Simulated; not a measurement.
# Cr2, a composed functional: a self-consistent calculation at fixed positions

Program: an electronic-structure code (development build), plane waves with its own PAW datasets. The cell is a known structure type with other elements put in, at an estimated volume. It was generated, and needn't be a real material.

## Input

Lengths are in Å, energies in eV and positions fractional. Keys for the starting density, mixing and convergence are left out.

```yaml
crystal:
  lattice:
    - [2.698575, 0.0, 0.0]
    - [-1.349288, 2.337039, 0.0]
    - [0.0, 0.0, 4.204116]
  atoms:
    - { symbol: Cr, position: [0.33333, 0.66667, 0.25] }
    - { symbol: Cr, position: [0.66666, 0.33333, 0.75] }
kpoints:
  mp_grid: { grid: [8, 8, 4], shift: [0.0, 0.0, 0.5] }
magnetization:
  spin_polarized: false
scf:
  occupations: { method: fermi_dirac }
  lower_state_search: "off"
hamiltonian:
  pseudopotentials: { kind: paw }
  xc: { exchange: r2scan, correlation: pbesol }
basis:
  ecutwfc: 500
```

## Result

- Free energy: -6770.7147 eV per cell, -3385.3573 eV per atom (its zero depends on the PAW datasets)
- Energy extrapolated to zero smearing: -6770.6329 eV per cell
- Valence electrons: 28
- k-points at the start of the run: 20
- Spin: not polarised

Electrons near each atom are the smooth valence density's integral over a sphere (radii in Å: Cr 1.40). The spheres may overlap, only waves up to 11 Å⁻¹ are summed, and the values aren't ionic charges.

| Atom | Electrons |
|---|---|
| Cr 1 | 13.57 |
| Cr 2 | 13.57 |

Long-wave Fourier components of the smooth valence density, as its integral over the cell times exp(-iG·r), in electrons:

| h k l | d, Å | Re | Im |
|---|---|---|---|
| 1 0 0 | 2.337 | -7.69 | 0.00 |
| 0 1 0 | 2.337 | -7.69 | 0.00 |
| 1 -1 0 | 2.337 | -7.69 | 0.00 |
| 0 0 2 | 2.102 | -13.7 | 0.00 |
| 0 1 1 | 2.043 | 11.6 | 0.00 |
| 0 1 -1 | 2.043 | -11.6 | 0.00 |
| 1 0 1 | 2.043 | -11.6 | 0.00 |
| 1 0 -1 | 2.043 | 11.6 | 0.00 |
| 1 -1 1 | 2.043 | 11.6 | 0.00 |
| 1 -1 -1 | 2.043 | -11.6 | 0.00 |
| 0 1 2 | 1.563 | 4.80 | 0.00 |
| 0 1 -2 | 1.563 | 4.80 | 0.00 |
| 1 0 2 | 1.563 | 4.80 | 0.00 |
| 1 0 -2 | 1.563 | 4.80 | 0.00 |

This state isn't known to be the ground state.
